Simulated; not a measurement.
# Ag2Cl2Br, r2SCAN: a self-consistent calculation at fixed positions

Program: an electronic-structure code (development build), plane waves with its own PAW datasets. The cell is a crystal's, with a point defect. It was generated, and needn't be a real material.

## Input

Lengths are in Å, energies in eV and positions fractional. Keys for the starting density, mixing and convergence are left out.

```yaml
crystal:
  lattice:
    - [-3.060898, -0.003323, 3.069589]
    - [3.052614, -0.000177, 3.061305]
    - [0.003145, 6.109395, -0.0035]
  atoms:
    - { symbol: Ag, position: [0.99496, 0.016348, 0.0043] }
    - { symbol: Ag, position: [0.494939, 0.545357, 0.484007] }
    - { symbol: Cl, position: [0.021103, 0.985302, 0.500292] }
    - { symbol: Cl, position: [0.552718, 0.533533, 0.014558] }
    - { symbol: Br, position: [0.987617, 0.409742, 0.326322] }
kpoints:
  mp_grid: { grid: [4, 4, 3], shift: [0.5, 0.0, 0.5] }
magnetization:
  spin_polarized: false
scf:
  occupations: { method: methfessel_paxton, width: 0.0591 }
  lower_state_search: "off"
hamiltonian:
  pseudopotentials: { kind: paw }
  xc: r2scan
basis:
  ecutwfc: 500
```

## Result

- Free energy: -20165.3254 eV per cell, -4033.0651 eV per atom (its zero depends on the PAW datasets)
- Energy extrapolated to zero smearing: -20165.3254 eV per cell
- Valence electrons: 59
- k-points at the start of the run: 24
- Spin: not polarised

Electrons near each atom are the smooth valence density's integral over a sphere (radii in Å: Ag 1.40, Cl 1.28, Br 1.40). The spheres may overlap, only waves up to 11 Å⁻¹ are summed, and the values aren't ionic charges.

| Atom | Electrons |
|---|---|
| Ag 1 | 17.83 |
| Ag 2 | 18.08 |
| Cl 3 | 6.39 |
| Cl 4 | 6.20 |
| Br 5 | 6.57 |

Long-wave Fourier components of the smooth valence density, as its integral over the cell times exp(-iG·r), in electrons:

| h k l | d, Å | Re | Im |
|---|---|---|---|
| 0 0 1 | 6.109 | -2.40 | -7.63 |
| 1 0 0 | 4.335 | 4.59 | 1.34 |
| 0 1 0 | 4.323 | -3.28 | 1.89 |
| 1 0 -1 | 3.538 | 17.7 | 4.51 |
| 1 0 1 | 3.533 | 18.4 | 0.92 |
| 0 1 -1 | 3.529 | 21.6 | -8.06 |
| 0 1 1 | 3.529 | 19.0 | 0.11 |
| 1 1 0 | 3.065 | 29.7 | -7.88 |
| 1 -1 0 | 3.057 | 29.4 | 5.86 |
| 0 0 2 | 3.055 | 30.8 | 3.57 |
| 1 1 -1 | 2.741 | 2.54 | 1.36 |
| 1 1 1 | 2.739 | -0.83 | 1.19 |
| 1 -1 -1 | 2.735 | 0.18 | -2.30 |
| 1 -1 1 | 2.732 | 2.90 | -2.11 |

This state isn't known to be the ground state.
